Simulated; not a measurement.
# PbTiO3, a composed functional: a self-consistent calculation at fixed positions

Program: an electronic-structure code (development build), plane waves with its own PAW datasets. The cell matches entry 9011192 of the Crystallography Open Database, at 1.040 times its volume per atom.

## Input

Lengths are in Å, energies in eV and positions fractional. Keys for the starting density, mixing and convergence are left out.

```yaml
crystal:
  lattice:
    - [3.95655945, 0.0, 0.0]
    - [0.0, 3.95655945, 0.0]
    - [0.0, 0.0, 4.21087351]
  atoms:
    - { symbol: Pb, position: [0.0, 0.0, 0.0] }
    - { symbol: Ti, position: [0.5, 0.5, 0.539], spin: 1.0 }
    - { symbol: O, position: [0.5, 0.5, 0.114] }
    - { symbol: O, position: [0.5, 0.0, 0.617] }
    - { symbol: O, position: [0.0, 0.5, 0.617] }
kpoints:
  mp_grid: { grid: [3, 3, 3], shift: [0, 0, 0] }
magnetization:
  spin_polarized: true
scf:
  occupations: { method: fermi_dirac }
hamiltonian:
  pseudopotentials: { kind: paw }
  xc:
    exchange: pbe
    correlation: pbe
    exx: [{ coeff: 0.21, omega: 0.547 }, { coeff: 0.072 }]
basis:
  ecutwfc: 420
```

## Result

The hybrid ran on the mesh above. Its free energy and density were then corrected to a 5×5×4 mesh, by adding the change that a PBE run showed between the two meshes.

- Free energy: -16113.5422 eV per cell, -3222.7084 eV per atom (its zero depends on the PAW datasets)
- Valence electrons: 44
- k-points at the start of the run: 6
- Spin: collinear, with every site's spin moment under 0.01 μB

Electrons near each atom are the smooth valence density's integral over a sphere (radii in Å: Pb 1.40, Ti 1.40, O 0.95). The spheres may overlap, only waves up to 11 Å⁻¹ are summed, and the values aren't ionic charges.

| Atom | Electrons |
|---|---|
| Pb 1 | 11.78 |
| Ti 2 | 11.76 |
| O 3 | 5.70 |
| O 4 | 5.71 |
| O 5 | 5.71 |

Long-wave Fourier components of the smooth valence density, as its integral over the cell times exp(-iG·r), in electrons:

| h k l | d, Å | Re | Im |
|---|---|---|---|
| 0 0 1 | 4.211 | -2.67 | 5.68 |
| 0 1 0 | 3.957 | -4.31 | 0.00 |
| 1 0 0 | 3.957 | -4.31 | 0.00 |
| 0 1 1 | 2.883 | 10.5 | 1.22 |
| 0 1 -1 | 2.883 | 10.5 | -1.22 |
| 1 0 1 | 2.883 | 10.5 | 1.22 |
| 1 0 -1 | 2.883 | 10.5 | -1.22 |
| 1 1 0 | 2.798 | 9.30 | 0.00 |
| 1 -1 0 | 2.798 | 9.30 | 0.00 |
| 1 1 1 | 2.330 | 8.20 | -6.02 |
| 1 1 -1 | 2.330 | 8.20 | 6.02 |
| 1 -1 1 | 2.330 | 8.20 | -6.02 |
| 1 -1 -1 | 2.330 | 8.20 | 6.02 |
| 0 0 2 | 2.105 | 10.2 | -12.1 |

This state isn't known to be the ground state.
